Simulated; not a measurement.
# Pb2Se2, PBE: a self-consistent calculation at fixed positions

Program: an electronic-structure code (development build), plane waves with its own PAW datasets. The cell is strained, with displaced atoms. It was generated, and needn't be a real material.

## Input

Lengths are in Å, energies in eV and positions fractional. Keys for the starting density, mixing and convergence are left out.

```yaml
crystal:
  lattice:
    - [-3.029113, 6.053621, 3.023559]
    - [3.050105, 0.005138, 3.034276]
    - [3.064023, 3.048655, -0.008779]
  atoms:
    - { symbol: Pb, position: [0.016295, 0.059225, 0.997563] }
    - { symbol: Pb, position: [0.476377, 0.385612, 0.029515] }
    - { symbol: Se, position: [0.257355, 0.798932, 0.537708] }
    - { symbol: Se, position: [0.753981, 0.264299, 0.492453] }
kpoints:
  mp_grid: { grid: [3, 5, 5], shift: [0.5, 0.5, 0.5] }
magnetization:
  spin_polarized: false
scf:
  occupations: { method: fermi_dirac, width: 0.0384 }
  lower_state_search: "off"
hamiltonian:
  pseudopotentials: { kind: paw }
  xc: pbe
basis:
  ecutwfc: 420
```

## Result

- Free energy: -34752.3084 eV per cell, -8688.0771 eV per atom (its zero depends on the PAW datasets)
- Energy extrapolated to zero smearing: -34752.3084 eV per cell
- Valence electrons: 60
- k-points at the start of the run: 38
- Spin: not polarised

Electrons near each atom are the smooth valence density's integral over a sphere (radii in Å: Pb 1.40, Se 1.40). The spheres may overlap, only waves up to 11 Å⁻¹ are summed, and the values aren't ionic charges.

| Atom | Electrons |
|---|---|
| Pb 1 | 11.89 |
| Pb 2 | 12.01 |
| Se 3 | 15.14 |
| Se 4 | 14.94 |

Long-wave Fourier components of the smooth valence density, as its integral over the cell times exp(-iG·r), in electrons:

| h k l | d, Å | Re | Im |
|---|---|---|---|
| 1 0 0 | 6.997 | -0.26 | -2.95 |
| 0 1 1 | 3.683 | -5.18 | -5.84 |
| 1 0 1 | 3.677 | 3.64 | -0.94 |
| 0 1 0 | 3.664 | 4.18 | -9.51 |
| 0 0 1 | 3.528 | -6.54 | 0.80 |
| 1 1 1 | 3.514 | -7.47 | 9.07 |
| 1 -1 0 | 3.507 | -7.92 | -6.20 |
| 2 0 0 | 3.498 | -7.24 | 2.46 |
| 1 -1 -1 | 3.052 | 35.1 | 4.55 |
| 2 0 1 | 3.036 | 36.3 | -4.18 |
| 1 1 0 | 3.036 | 32.8 | -2.85 |
| 1 0 -1 | 2.800 | -2.38 | -3.21 |
| 2 -1 0 | 2.784 | -1.32 | 3.74 |
| 2 1 1 | 2.784 | 6.35 | -10.7 |

This state isn't known to be the ground state.
